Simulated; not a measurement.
# Li2Rh2Hg8, BLYP: a self-consistent calculation at fixed positions

Program: an electronic-structure code (development build), plane waves with its own PAW datasets. The cell is a known structure type with other elements put in, then strained and with its atoms displaced. It was generated, and needn't be a real material.

## Input

Lengths are in Å, energies in eV and positions fractional. Keys for the starting density, mixing and convergence are left out.

```yaml
crystal:
  lattice:
    - [0.045271, 6.541036, 0.180862]
    - [6.685298, 0.045271, -0.007565]
    - [3.37181, 3.137148, -5.574325]
  atoms:
    - { symbol: Li, position: [0.003956, 0.007775, 0.96933] }
    - { symbol: Li, position: [0.485183, 0.471869, 0.001414] }
    - { symbol: Rh, position: [0.215754, 0.238432, 0.480166] }
    - { symbol: Rh, position: [0.75479, 0.780428, 0.459342] }
    - { symbol: Hg, position: [0.707791, 0.519459, 0.279289] }
    - { symbol: Hg, position: [0.582446, 0.011639, 0.247605] }
    - { symbol: Hg, position: [0.007434, 0.20657, 0.320754] }
    - { symbol: Hg, position: [0.193407, 0.715245, 0.300195] }
    - { symbol: Hg, position: [0.770571, 0.301793, 0.764082] }
    - { symbol: Hg, position: [0.009706, 0.814234, 0.709463] }
    - { symbol: Hg, position: [0.508683, 0.981772, 0.694591] }
    - { symbol: Hg, position: [0.272235, 0.444855, 0.711878] }
kpoints:
  mp_grid: { grid: [3, 3, 3], shift: [0.0, 0.0, 0.0] }
magnetization:
  spin_polarized: false
scf:
  occupations: { method: tetrahedron }
  lower_state_search: "off"
hamiltonian:
  pseudopotentials: { kind: paw }
  xc: blyp
basis:
  ecutwfc: 420
```

## Result

- Free energy: -123967.4750 eV per cell, -10330.6229 eV per atom (its zero depends on the PAW datasets)
- Valence electrons: 200
- k-points at the start of the run: 14
- Spin: not polarised

Electrons near each atom are the smooth valence density's integral over a sphere (radii in Å: Li 1.40, Rh 1.40, Hg 1.40). The spheres may overlap, only waves up to 11 Å⁻¹ are summed, and the values aren't ionic charges.

| Atom | Electrons |
|---|---|
| Li 1 | 2.81 |
| Li 2 | 2.65 |
| Rh 3 | 16.66 |
| Rh 4 | 16.52 |
| Hg 5 | 18.63 |
| Hg 6 | 18.89 |
| Hg 7 | 19.00 |
| Hg 8 | 18.63 |
| Hg 9 | 18.65 |
| Hg 10 | 18.70 |
| Hg 11 | 18.63 |
| Hg 12 | 18.63 |

Long-wave Fourier components of the smooth valence density, as its integral over the cell times exp(-iG·r), in electrons:

| h k l | d, Å | Re | Im |
|---|---|---|---|
| 1 0 0 | 5.797 | 7.24 | 8.23 |
| 0 1 1 | 5.762 | 3.05 | -3.14 |
| 0 1 0 | 5.747 | 7.14 | -4.10 |
| 0 0 1 | 5.654 | -52.6 | -4.49 |
| 1 0 1 | 5.526 | 0.49 | 6.18 |
| 1 1 1 | 4.705 | -3.50 | 4.47 |
| 1 -1 0 | 4.640 | -6.16 | 7.82 |
| 1 1 0 | 3.686 | -12.7 | 6.96 |
| 1 -1 -1 | 3.662 | -23.6 | -3.91 |
| 1 1 2 | 3.551 | -0.22 | 2.57 |
| 1 -1 1 | 3.517 | -12.2 | -10.3 |
| 1 0 -1 | 3.346 | -16.1 | 7.29 |
| 0 2 1 | 3.342 | -18.4 | 1.54 |
| 0 1 2 | 3.288 | 8.52 | -8.26 |

This state isn't known to be the ground state.
